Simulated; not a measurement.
# BaGaHSn, BLYP: a self-consistent calculation at fixed positions

Program: an electronic-structure code (development build), plane waves with its own PAW datasets. The cell matches entry 4124016 of the Crystallography Open Database, at 1.030 times its volume per atom.

## Input

Lengths are in Å, energies in eV and positions fractional. Keys for the starting density, mixing and convergence are left out.

```yaml
crystal:
  lattice:
    - [4.60387873, 0.0, 0.0]
    - [-2.30193936, 3.98707612, 0.0]
    - [0.0, 0.0, 5.35015343]
  atoms:
    - { symbol: Ba, position: [0.0, 0.0, 0.0] }
    - { symbol: Ga, position: [0.6667, 0.3333, 0.5509] }
    - { symbol: H, position: [0.6667, 0.3333, 0.8737] }
    - { symbol: Sn, position: [0.3333, 0.6667, 0.4424] }
kpoints:
  mp_grid: { grid: [5, 5, 4], shift: [0.0, 0.0, 0.0] }
magnetization:
  spin_polarized: false
scf:
  occupations: { method: tetrahedron }
  lower_state_search: "off"
hamiltonian:
  pseudopotentials: { kind: paw }
  xc: blyp
basis:
  ecutwfc: 420
```

## Result

- Free energy: -15819.5824 eV per cell, -3954.8956 eV per atom (its zero depends on the PAW datasets)
- Valence electrons: 38
- k-points at the start of the run: 33
- Spin: not polarised

Electrons near each atom are the smooth valence density's integral over a sphere (radii in Å: Ba 1.40, Ga 1.40, H 0.66, Sn 1.40). The spheres may overlap, only waves up to 11 Å⁻¹ are summed, and the values aren't ionic charges.

| Atom | Electrons |
|---|---|
| Ba 1 | 7.37 |
| Ga 2 | 12.13 |
| H 3 | 0.68 |
| Sn 4 | 12.42 |

Long-wave Fourier components of the smooth valence density, as its integral over the cell times exp(-iG·r), in electrons:

| h k l | d, Å | Re | Im |
|---|---|---|---|
| 0 0 1 | 5.350 | -14.2 | 0.11 |
| 1 0 0 | 3.987 | -5.58 | 0.95 |
| 0 1 0 | 3.987 | -5.58 | -0.95 |
| 1 -1 0 | 3.987 | -5.59 | -0.95 |
| 1 0 1 | 3.197 | 6.32 | -0.48 |
| 1 0 -1 | 3.197 | 17.8 | -0.08 |
| 0 1 1 | 3.197 | 17.8 | 0.08 |
| 0 1 -1 | 3.197 | 6.32 | 0.48 |
| 1 -1 1 | 3.197 | 17.8 | 0.08 |
| 1 -1 -1 | 3.197 | 6.33 | 0.48 |
| 0 0 2 | 2.675 | 15.0 | 0.43 |
| 1 1 0 | 2.302 | 16.2 | 0.00 |
| 2 -1 0 | 2.302 | 16.2 | 0.00 |
| 1 -2 0 | 2.302 | 16.2 | 0.00 |

This state isn't known to be the ground state.
